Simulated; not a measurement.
# VIr3, a composed functional: a self-consistent calculation at fixed positions

Program: an electronic-structure code (development build), plane waves with its own PAW datasets. The cell matches entry 1538096 of the Crystallography Open Database, at 1.028 times its volume per atom.

## Input

Lengths are in Å, energies in eV and positions fractional. Keys for the starting density, mixing and convergence are left out.

```yaml
crystal:
  lattice:
    - [3.84462284, 0.0, 0.0]
    - [0.0, 3.84462284, 0.0]
    - [0.0, 0.0, 3.84462284]
  atoms:
    - { symbol: V, position: [0.0, 0.0, 0.0] }
    - { symbol: Ir, position: [0.0, 0.5, 0.5] }
    - { symbol: Ir, position: [0.5, 0.0, 0.5] }
    - { symbol: Ir, position: [0.5, 0.5, 0.0] }
kpoints:
  mp_grid: { grid: [5, 5, 5], shift: [0.5, 0.5, 0.5] }
magnetization:
  spin_polarized: false
scf:
  occupations: { method: fermi_dirac, width: 0.1163 }
  lower_state_search: "off"
hamiltonian:
  pseudopotentials: { kind: paw }
  xc: { exchange: b88, correlation: vwn5 }
basis:
  ecutwfc: 420
```

## Result

- Free energy: -39140.5175 eV per cell, -9785.1294 eV per atom (its zero depends on the PAW datasets)
- Energy extrapolated to zero smearing: -39140.4562 eV per cell
- Valence electrons: 64
- k-points at the start of the run: 10
- Spin: not polarised

Electrons near each atom are the smooth valence density's integral over a sphere (radii in Å: V 1.40, Ir 1.40). The spheres may overlap, only waves up to 11 Å⁻¹ are summed, and the values aren't ionic charges.

| Atom | Electrons |
|---|---|
| V 1 | 12.43 |
| Ir 2 | 16.22 |
| Ir 3 | 16.22 |
| Ir 4 | 16.22 |

Long-wave Fourier components of the smooth valence density, as its integral over the cell times exp(-iG·r), in electrons:

| h k l | d, Å | Re | Im |
|---|---|---|---|
| 0 0 1 | 3.845 | -2.41 | 0.00 |
| 0 1 0 | 3.845 | -2.41 | 0.00 |
| 1 0 0 | 3.845 | -2.41 | 0.00 |
| 0 1 1 | 2.719 | -1.26 | 0.00 |
| 0 1 -1 | 2.719 | -1.26 | 0.00 |
| 1 0 1 | 2.719 | -1.26 | 0.00 |
| 1 0 -1 | 2.719 | -1.26 | 0.00 |
| 1 1 0 | 2.719 | -1.26 | 0.00 |
| 1 -1 0 | 2.719 | -1.26 | 0.00 |
| 1 1 1 | 2.220 | 26.7 | 0.00 |
| 1 1 -1 | 2.220 | 26.7 | 0.00 |
| 1 -1 1 | 2.220 | 26.7 | 0.00 |
| 1 -1 -1 | 2.220 | 26.7 | 0.00 |
| 0 0 2 | 1.922 | 21.2 | 0.00 |

This state isn't known to be the ground state.
